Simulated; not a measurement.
# RbO4As3, a composed functional: a self-consistent calculation at fixed positions

Program: an electronic-structure code (development build), plane waves with its own PAW datasets. The cell is a known structure type with other elements put in, at an estimated volume. It was generated, and needn't be a real material.

## Input

Lengths are in Å, energies in eV and positions fractional. Keys for the starting density, mixing and convergence are left out.

```yaml
crystal:
  lattice:
    - [3.879298, 0.0, 0.0]
    - [0.0, 3.879298, 0.0]
    - [0.0, 0.0, 9.629891]
  atoms:
    - { symbol: Rb, position: [0.0, 0.0, 0.5] }
    - { symbol: O, position: [0.0, 0.5, 0.15912] }
    - { symbol: O, position: [0.5, 0.0, 0.15912] }
    - { symbol: O, position: [0.0, 0.5, 0.84088] }
    - { symbol: O, position: [0.5, 0.0, 0.84088] }
    - { symbol: As, position: [0.5, 0.5, 0.29233] }
    - { symbol: As, position: [0.5, 0.5, 0.70767] }
    - { symbol: As, position: [0.0, 0.0, 0.0] }
kpoints:
  mp_grid: { grid: [4, 4, 1], shift: [0, 0, 0] }
magnetization:
  spin_polarized: false
scf:
  occupations: { method: fermi_dirac, width: 0.1278 }
hamiltonian:
  pseudopotentials: { kind: paw }
  xc: { exchange: pbe, correlation: pbe, exx: { coeff: 0.4, omega: 0.27 } }
basis:
  ecutwfc: 420
```

## Result

The hybrid ran on the mesh above. Its free energy and density were then corrected to a 5×5×2 mesh, by adding the change that a PBE run showed between the two meshes.

- Free energy: -20099.5311 eV per cell, -2512.4414 eV per atom (its zero depends on the PAW datasets)
- Valence electrons: 78
- k-points at the start of the run: 6
- Spin: not polarised

Electrons near each atom are the smooth valence density's integral over a sphere (radii in Å: Rb 1.40, O 0.95, As 1.40). The spheres may overlap, only waves up to 11 Å⁻¹ are summed, and the values aren't ionic charges.

| Atom | Electrons |
|---|---|
| Rb 1 | 7.49 |
| O 2 | 5.45 |
| O 3 | 5.45 |
| O 4 | 5.45 |
| O 5 | 5.45 |
| As 6 | 13.48 |
| As 7 | 13.48 |
| As 8 | 13.10 |

Long-wave Fourier components of the smooth valence density, as its integral over the cell times exp(-iG·r), in electrons:

| h k l | d, Å | Re | Im |
|---|---|---|---|
| 0 0 1 | 9.630 | 11.3 | 0.00 |
| 0 0 2 | 4.815 | -11.8 | 0.00 |
| 0 1 0 | 3.879 | -6.01 | 0.00 |
| 1 0 0 | 3.879 | -6.01 | 0.00 |
| 0 1 1 | 3.598 | 11.7 | 0.00 |
| 0 1 -1 | 3.598 | 11.7 | 0.00 |
| 1 0 1 | 3.598 | 11.7 | 0.00 |
| 1 0 -1 | 3.598 | 11.7 | 0.00 |
| 0 0 3 | 3.210 | 2.13 | 0.00 |
| 0 1 2 | 3.021 | 30.9 | 0.00 |
| 0 1 -2 | 3.021 | 30.9 | 0.00 |
| 1 0 2 | 3.021 | 30.9 | 0.00 |
| 1 0 -2 | 3.021 | 30.9 | 0.00 |
| 1 1 0 | 2.743 | 14.8 | 0.00 |

This state isn't known to be the ground state.
